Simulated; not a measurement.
# F2S2Pr2, r2SCAN +U: a self-consistent calculation at fixed positions

Program: an electronic-structure code (development build), plane waves with its own PAW datasets. The cell is a slab in vacuum. It was generated, and needn't be a real material.

## Input

Lengths are in Å, energies in eV and positions fractional. Keys for the starting density, mixing and convergence are left out.

```yaml
crystal:
  lattice:
    - [4.004873, 0.0, 0.0]
    - [0.011324, -4.118166, 0.0]
    - [0.0, 0.0, 18.56627]
  atoms:
    - { symbol: F, position: [0.248594, 0.732356, 0.178058] }
    - { symbol: F, position: [0.731108, 0.283827, 0.189395] }
    - { symbol: S, position: [0.246655, 0.220234, 0.050647] }
    - { symbol: S, position: [0.775727, 0.786793, 0.323677] }
    - { symbol: Pr, position: [0.222375, 0.263301, 0.272942], spin: 2.0 }
    - { symbol: Pr, position: [0.725034, 0.723319, 0.09702], spin: 2.0 }
kpoints:
  mp_grid: { grid: [5, 5, 1], shift: [0.0, 0.0, 0.0] }
magnetization:
  spin_polarized: true
scf:
  occupations: { method: fermi_dirac, width: 0.0302 }
hamiltonian:
  pseudopotentials: { kind: paw }
  xc: r2scan
  hubbard:
    projectors: all-electron-ortho-atomic
    sites: [{ species: Pr, l: f, u_eff: 4.14 }]
basis:
  ecutwfc: 500
```

## Result

- Free energy: -17340.6659 eV per cell, -2890.1110 eV per atom (its zero depends on the PAW datasets)
- Energy extrapolated to zero smearing: -17340.6659 eV per cell
- Valence electrons: 52
- k-points at the start of the run: 13
- Spin: collinear
- Total spin moment of the cell: about 4.0 μB

Electrons near each atom are the smooth valence density's integral over a sphere (radii in Å: F 0.96, S 1.32, Pr 1.40). The spheres may overlap, only waves up to 11 Å⁻¹ are summed, and the values aren't ionic charges. The spin moments are the program's own, from other spheres that don't overlap.

| Atom | Electrons | Spin moment, μB |
|---|---|---|
| F 1 | 6.74 | -0.01 |
| F 2 | 6.74 | -0.01 |
| S 3 | 5.33 | -0.04 |
| S 4 | 5.32 | -0.04 |
| Pr 5 | 10.16 | 1.95 |
| Pr 6 | 10.17 | 1.94 |

Long-wave Fourier components of the smooth valence density, as the integral over the cell of the density times exp(-iG·r), in electrons:

| h k l | d, Å | Re | Im |
|---|---|---|---|
| 0 0 1 | 18.566 | 17.1 | -39.5 |
| 0 0 2 | 9.283 | -15.1 | -16.5 |
| 0 0 3 | 6.189 | -3.04 | 0.37 |
| 0 0 4 | 4.642 | -0.48 | -6.08 |
| 0 1 0 | 4.118 | -2.23 | -0.02 |
| 0 1 1 | 4.021 | -2.45 | 4.25 |
| 0 1 -1 | 4.021 | -0.45 | 0.00 |
| 1 0 0 | 4.005 | 0.20 | -0.09 |
| 1 0 1 | 3.915 | -2.27 | 0.57 |
| 1 0 -1 | 3.915 | -0.96 | 1.75 |
| 0 1 2 | 3.764 | 5.77 | 7.34 |
| 0 1 -2 | 3.764 | -2.65 | 2.01 |
| 0 0 5 | 3.713 | -4.41 | -1.49 |
| 1 0 2 | 3.677 | 1.43 | 5.57 |

This state isn't known to be the ground state. An open f shell has many self-consistent states, and a run often ends in a higher one.
